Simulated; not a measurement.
# S4Li2Ni2, PBE with spin-orbit coupling: a self-consistent calculation at fixed positions

Program: an electronic-structure code (development build), plane waves with its own PAW datasets. The cell is a known structure type with other elements put in, at an estimated volume. It was generated, and needn't be a real material.

## Input

Lengths are in Å, energies in eV and positions fractional. Keys for the starting density, mixing and convergence are left out.

```yaml
crystal:
  lattice:
    - [1.63219004, 2.82703647, 0.0]
    - [-1.63219004, 2.82703647, 0.0]
    - [0.0, 0.0, 12.64200379]
  atoms:
    - { symbol: S, position: [0.3333, 0.3334, 0.128] }
    - { symbol: S, position: [0.6666, 0.6667, 0.628] }
    - { symbol: S, position: [0.3333, 0.3334, 0.372] }
    - { symbol: S, position: [0.6667, 0.6667, 0.872] }
    - { symbol: Li, position: [0.0, 0.0, 0.0] }
    - { symbol: Li, position: [0.0, 0.0, 0.5] }
    - { symbol: Ni, position: [0.0, 0.0, 0.25], spin: 2, spin_axis: [0.0, 0.0, 1.0] }
    - { symbol: Ni, position: [0.0, 0.0, 0.75], spin: 2, spin_axis: [0.0, 0.0, 1.0] }
kpoints:
  mp_grid: { grid: [6, 6, 2], shift: [0.0, 0.0, 0.5] }
magnetization:
  noncollinear: true
  spin_orbit: true
scf:
  occupations: { method: fermi_dirac }
hamiltonian:
  pseudopotentials: { kind: paw_fr }
  xc: pbe
basis:
  ecutwfc: 420
```

## Result

- Free energy: -15700.8142 eV per cell, -1962.6018 eV per atom (its zero depends on the PAW datasets)
- Energy extrapolated to zero smearing: -15700.7133 eV per cell
- Valence electrons: 66
- k-points at the start of the run: 42
- Spin: spinor wavefunctions, with every site's spin moment under 0.01 μB

Electrons near each atom are the smooth valence density's integral over a sphere (radii in Å: S 1.32, Li 1.40, Ni 1.38). The spheres may overlap, only waves up to 11 Å⁻¹ are summed, and the values aren't ionic charges.

| Atom | Electrons |
|---|---|
| S 1 | 5.28 |
| S 2 | 5.28 |
| S 3 | 5.28 |
| S 4 | 5.28 |
| Li 5 | 3.01 |
| Li 6 | 3.01 |
| Ni 7 | 17.55 |
| Ni 8 | 17.55 |

Long-wave Fourier components of the smooth valence density, as its integral over the cell times exp(-iG·r), in electrons:

| h k l | d, Å | Re | Im |
|---|---|---|---|
| 0 0 2 | 6.321 | -29.0 | 0.00 |
| 0 0 4 | 3.160 | 20.2 | 0.00 |
| 1 1 0 | 2.827 | 25.2 | 0.00 |
| 1 0 0 | 2.827 | 25.2 | 0.00 |
| 0 1 0 | 2.827 | 25.2 | 0.00 |
| 1 1 1 | 2.759 | 5.49 | 0.00 |
| 1 1 -1 | 2.759 | -5.49 | 0.00 |
| 1 0 1 | 2.759 | -5.49 | 0.00 |
| 1 0 -1 | 2.759 | 5.49 | 0.00 |
| 0 1 1 | 2.759 | -5.49 | 0.00 |
| 0 1 -1 | 2.759 | 5.49 | 0.00 |
| 1 0 2 | 2.581 | -21.5 | 0.00 |
| 1 0 -2 | 2.581 | -21.5 | 0.00 |
| 1 1 2 | 2.581 | -21.5 | 0.00 |

This state isn't known to be the ground state.
